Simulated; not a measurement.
# Cu2AgAuSe2, PBE: a self-consistent calculation at fixed positions

Program: an electronic-structure code (development build), plane waves with its own PAW datasets. The cell is a crystal's, with a point defect. It was generated, and needn't be a real material.

## Input

Lengths are in Å, energies in eV and positions fractional. Keys for the starting density, mixing and convergence are left out.

```yaml
crystal:
  lattice:
    - [4.047071, -0.002609, 0.001327]
    - [-0.002587, 4.012992, 0.00236]
    - [0.00204, 0.003659, 6.22623]
  atoms:
    - { symbol: Cu, position: [0.257226, 0.757984, 0.108074] }
    - { symbol: Cu, position: [0.742142, 0.251032, 0.892876] }
    - { symbol: Ag, position: [0.242029, 0.244085, 0.448559] }
    - { symbol: Au, position: [0.744765, 0.762309, 0.554648] }
    - { symbol: Se, position: [0.257369, 0.251168, 0.875512] }
    - { symbol: Se, position: [0.751859, 0.744571, 0.124941] }
kpoints:
  mp_grid: { grid: [5, 5, 3], shift: [0.0, 0.5, 0.0] }
magnetization:
  spin_polarized: false
scf:
  occupations: { method: fermi_dirac }
  lower_state_search: "off"
hamiltonian:
  pseudopotentials: { kind: paw }
  xc: pbe
total_charge: 1
basis:
  ecutwfc: 420
```

## Result

- Free energy: -44938.7910 eV per cell, -7489.7985 eV per atom (its zero depends on the PAW datasets)
- Energy extrapolated to zero smearing: -44938.7357 eV per cell
- Valence electrons: 107
- k-points at the start of the run: 38
- Spin: not polarised

Electrons near each atom are the smooth valence density's integral over a sphere (radii in Å: Cu 1.40, Ag 1.40, Au 1.40, Se 1.40). The spheres may overlap, only waves up to 11 Å⁻¹ are summed, and the values aren't ionic charges.

| Atom | Electrons |
|---|---|
| Cu 1 | 19.40 |
| Cu 2 | 19.42 |
| Ag 3 | 17.82 |
| Au 4 | 17.57 |
| Se 5 | 15.69 |
| Se 6 | 15.66 |

Long-wave Fourier components of the smooth valence density, as its integral over the cell times exp(-iG·r), in electrons:

| h k l | d, Å | Re | Im |
|---|---|---|---|
| 0 0 1 | 6.226 | 15.9 | 0.14 |
| 1 0 0 | 4.047 | -1.70 | -0.58 |
| 0 1 0 | 4.013 | 1.85 | -0.65 |
| 1 0 1 | 3.394 | -13.0 | -0.05 |
| 1 0 -1 | 3.392 | 9.61 | 1.70 |
| 0 1 1 | 3.375 | 25.6 | 0.58 |
| 0 1 -1 | 3.371 | -28.1 | 0.88 |
| 0 0 2 | 3.113 | 26.2 | 0.08 |
| 1 -1 0 | 2.851 | 15.8 | -0.38 |
| 1 1 0 | 2.848 | -15.8 | -0.97 |
| 1 -1 -1 | 2.593 | -27.3 | -2.31 |
| 1 -1 1 | 2.592 | -27.2 | -2.53 |
| 1 1 1 | 2.591 | 25.0 | 0.31 |
| 1 1 -1 | 2.588 | 29.4 | 0.04 |

This state isn't known to be the ground state.
